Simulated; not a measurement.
# Co2C2O6, r2SCAN: a self-consistent calculation at fixed positions

Program: an electronic-structure code (development build), plane waves with its own PAW datasets. The cell is a known structure type with other elements put in, at an estimated volume. It was generated, and needn't be a real material.

## Input

Lengths are in Å, energies in eV and positions fractional. Keys for the starting density, mixing and convergence are left out.

```yaml
crystal:
  lattice:
    - [2.25538695, 3.90644451, 0.0]
    - [-2.25538695, 3.90644451, 0.0]
    - [0.0, -2.60429298, 4.98039771]
  atoms:
    - { symbol: Co, position: [0.0, 0.0, 0.0] }
    - { symbol: Co, position: [0.5, 0.5, 0.5] }
    - { symbol: C, position: [0.25, 0.25, 0.75] }
    - { symbol: C, position: [0.75, 0.75, 0.25] }
    - { symbol: O, position: [0.5114, 0.9886, 0.75] }
    - { symbol: O, position: [0.25, 0.5114, 0.75] }
    - { symbol: O, position: [0.9886, 0.25, 0.75] }
    - { symbol: O, position: [0.4886, 0.0114, 0.25] }
    - { symbol: O, position: [0.75, 0.4886, 0.25] }
    - { symbol: O, position: [0.0114, 0.75, 0.25] }
kpoints:
  mp_grid: { grid: [5, 5, 4], shift: [0.5, 0.5, 0.0] }
magnetization:
  spin_polarized: false
scf:
  occupations: { method: fermi_dirac }
  lower_state_search: "off"
hamiltonian:
  pseudopotentials: { kind: paw }
  xc: r2scan
basis:
  ecutwfc: 500
```

## Result

- Free energy: -14170.2928 eV per cell, -1417.0293 eV per atom (its zero depends on the PAW datasets)
- Energy extrapolated to zero smearing: -14170.1358 eV per cell
- Valence electrons: 78
- k-points at the start of the run: 33
- Spin: not polarised

Electrons near each atom are the smooth valence density's integral over a sphere (radii in Å: Co 1.39, C 1.06, O 0.95). The spheres may overlap, only waves up to 11 Å⁻¹ are summed, and the values aren't ionic charges.

| Atom | Electrons |
|---|---|
| Co 1 | 16.49 |
| Co 2 | 16.49 |
| C 3 | 7.43 |
| C 4 | 7.43 |
| O 5 | 6.19 |
| O 6 | 6.19 |
| O 7 | 6.19 |
| O 8 | 6.19 |
| O 9 | 6.19 |
| O 10 | 6.19 |

Long-wave Fourier components of the smooth valence density, as its integral over the cell times exp(-iG·r), in electrons:

| h k l | d, Å | Re | Im |
|---|---|---|---|
| 0 1 -1 | 3.462 | 13.8 | 0.00 |
| 1 0 -1 | 3.462 | 13.8 | 0.00 |
| 1 1 0 | 3.462 | 13.8 | 0.00 |
| 0 1 1 | 2.700 | 34.3 | 0.00 |
| 1 0 1 | 2.700 | 34.3 | 0.00 |
| 1 1 -2 | 2.700 | 34.3 | 0.00 |
| 0 0 2 | 2.490 | -4.14 | 0.00 |
| 1 -1 0 | 2.255 | 15.8 | 0.00 |
| 1 2 -1 | 2.255 | 15.8 | 0.00 |
| 2 1 -1 | 2.255 | 15.8 | 0.00 |
| 1 2 0 | 2.054 | -13.6 | 0.00 |
| 1 2 -2 | 2.054 | 13.6 | 0.00 |
| 1 -1 1 | 2.054 | -13.6 | 0.00 |
| 1 -1 -1 | 2.054 | 13.6 | 0.00 |

This state isn't known to be the ground state.
